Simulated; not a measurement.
# Co2B6V2, r2SCAN: a self-consistent calculation at fixed positions

Program: an electronic-structure code (development build), plane waves with its own PAW datasets. The cell is disordered. It was generated, and needn't be a real material.

## Input

Lengths are in Å, energies in eV and positions fractional. Keys for the starting density, mixing and convergence are left out.

```yaml
crystal:
  lattice:
    - [4.967643, -0.355364, 0.301989]
    - [0.553774, 3.256067, -1.494055]
    - [-0.089649, 2.626109, 4.277737]
  atoms:
    - { symbol: Co, position: [0.9955, 0.761748, 0.2144] }
    - { symbol: Co, position: [0.285547, 0.050893, 0.835654] }
    - { symbol: B, position: [0.270769, 0.484195, 0.483019] }
    - { symbol: B, position: [0.659859, 0.500621, 0.007706] }
    - { symbol: V, position: [0.510543, 0.911804, 0.281227] }
    - { symbol: V, position: [0.889469, 0.219308, 0.522619] }
    - { symbol: B, position: [0.990602, 0.290633, 0.045875] }
    - { symbol: B, position: [0.075844, 0.611274, 0.757919] }
    - { symbol: B, position: [0.739111, 0.035748, 0.917211] }
    - { symbol: B, position: [0.322663, 0.452128, 0.109498] }
kpoints:
  mp_grid: { grid: [4, 5, 4], shift: [0.0, 0.0, 0.5] }
magnetization:
  spin_polarized: false
scf:
  occupations: { method: fermi_dirac }
  lower_state_search: "off"
hamiltonian:
  pseudopotentials: { kind: paw }
  xc: r2scan
basis:
  ecutwfc: 500
```

## Result

- Free energy: -17033.4333 eV per cell, -1703.3433 eV per atom (its zero depends on the PAW datasets)
- Energy extrapolated to zero smearing: -17033.3266 eV per cell
- Valence electrons: 78
- k-points at the start of the run: 40
- Spin: not polarised

Electrons near each atom are the smooth valence density's integral over a sphere (radii in Å: Co 1.39, B 1.15, V 1.40). The spheres may overlap, only waves up to 11 Å⁻¹ are summed, and the values aren't ionic charges.

| Atom | Electrons |
|---|---|
| Co 1 | 17.95 |
| Co 2 | 17.40 |
| B 3 | 3.09 |
| B 4 | 3.11 |
| V 5 | 12.71 |
| V 6 | 12.56 |
| B 7 | 3.60 |
| B 8 | 3.10 |
| B 9 | 3.24 |
| B 10 | 3.33 |

Long-wave Fourier components of the smooth valence density, as its integral over the cell times exp(-iG·r), in electrons:

| h k l | d, Å | Re | Im |
|---|---|---|---|
| 0 0 1 | 4.986 | 4.15 | -9.96 |
| 1 0 0 | 4.979 | 10.9 | -7.69 |
| 0 1 0 | 3.593 | 18.7 | 3.49 |
| 1 0 -1 | 3.543 | -13.9 | -5.01 |
| 1 0 1 | 3.504 | 6.91 | -13.4 |
| 0 1 1 | 3.091 | 23.5 | 9.88 |
| 1 1 0 | 3.006 | -6.46 | -4.51 |
| 1 -1 0 | 2.829 | -8.00 | -9.40 |
| 0 1 -1 | 2.766 | -15.8 | 2.59 |
| 1 1 1 | 2.685 | 9.40 | 2.86 |
| 1 -1 -1 | 2.571 | 3.25 | -18.8 |
| 0 0 2 | 2.493 | -13.0 | 5.13 |
| 2 0 0 | 2.490 | 8.17 | 11.0 |
| 1 1 -1 | 2.477 | -22.2 | 0.42 |

This state isn't known to be the ground state.
